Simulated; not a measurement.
# Fe2Li6F6, r2SCAN: a self-consistent calculation at fixed positions

Program: an electronic-structure code (development build), plane waves with its own PAW datasets. The cell is a known structure type with other elements put in, at an estimated volume. It was generated, and needn't be a real material.

## Input

Lengths are in Å, energies in eV and positions fractional. Keys for the starting density, mixing and convergence are left out.

```yaml
crystal:
  lattice:
    - [2.865124, 4.467168, 0.0]
    - [2.865124, -4.467168, 0.0]
    - [1.114796, 0.0, -5.112925]
  atoms:
    - { symbol: Fe, position: [0.1682, 0.1682, 0.856] }
    - { symbol: Fe, position: [0.8318, 0.8318, 0.144] }
    - { symbol: Li, position: [0.3735, 0.3735, 0.3532] }
    - { symbol: Li, position: [0.6265, 0.6265, 0.6468] }
    - { symbol: Li, position: [0.1894, 0.8106, 0.5] }
    - { symbol: Li, position: [0.8106, 0.1894, 0.5] }
    - { symbol: F, position: [0.4287, 0.1555, 0.735] }
    - { symbol: F, position: [0.8445, 0.5713, 0.265] }
    - { symbol: F, position: [0.5713, 0.8445, 0.265] }
    - { symbol: F, position: [0.1555, 0.4287, 0.735] }
    - { symbol: Li, position: [0.2621, 0.7379, 0.0] }
    - { symbol: Li, position: [0.7379, 0.2621, 0.0] }
    - { symbol: F, position: [0.9001, 0.9001, 0.8372] }
    - { symbol: F, position: [0.0999, 0.0999, 0.1628] }
kpoints:
  mp_grid: { grid: [4, 4, 4], shift: [0.5, 0.5, 0.5] }
magnetization:
  spin_polarized: false
scf:
  occupations: { method: fermi_dirac }
  lower_state_search: "off"
hamiltonian:
  pseudopotentials: { kind: paw }
  xc: r2scan
basis:
  ecutwfc: 500
```

## Result

- Free energy: -15036.7559 eV per cell, -1074.0540 eV per atom (its zero depends on the PAW datasets)
- Energy extrapolated to zero smearing: -15036.6590 eV per cell
- Valence electrons: 92
- k-points at the start of the run: 20
- Spin: not polarised

Electrons near each atom are the smooth valence density's integral over a sphere (radii in Å: Fe 1.40, Li 1.40, F 0.96). The spheres may overlap, only waves up to 11 Å⁻¹ are summed, and the values aren't ionic charges.

| Atom | Electrons |
|---|---|
| Fe 1 | 22.87 |
| Fe 2 | 22.87 |
| Li 3 | 3.00 |
| Li 4 | 3.00 |
| Li 5 | 2.80 |
| Li 6 | 2.80 |
| F 7 | 7.15 |
| F 8 | 7.15 |
| F 9 | 7.15 |
| F 10 | 7.15 |
| Li 11 | 2.91 |
| Li 12 | 2.91 |
| F 13 | 7.28 |
| F 14 | 7.28 |

Long-wave Fourier components of the smooth valence density, as its integral over the cell times exp(-iG·r), in electrons:

| h k l | d, Å | Re | Im |
|---|---|---|---|
| 0 0 1 | 5.113 | 18.8 | 0.00 |
| 0 1 0 | 4.744 | 17.5 | 0.00 |
| 1 0 0 | 4.744 | 17.5 | 0.00 |
| 1 -1 0 | 4.467 | 32.9 | 0.00 |
| 0 1 1 | 3.841 | 37.2 | 0.00 |
| 1 0 1 | 3.841 | 37.2 | 0.00 |
| 1 -1 1 | 3.364 | 18.1 | 0.00 |
| 1 -1 -1 | 3.364 | 18.1 | 0.00 |
| 0 1 -1 | 3.201 | -10.6 | 0.00 |
| 1 0 -1 | 3.201 | -10.6 | 0.00 |
| 1 1 0 | 2.799 | -19.2 | 0.00 |
| 1 1 1 | 2.711 | -4.60 | 0.00 |
| 1 -2 0 | 2.629 | 18.4 | 0.00 |
| 2 -1 0 | 2.629 | 18.4 | 0.00 |

This state isn't known to be the ground state.
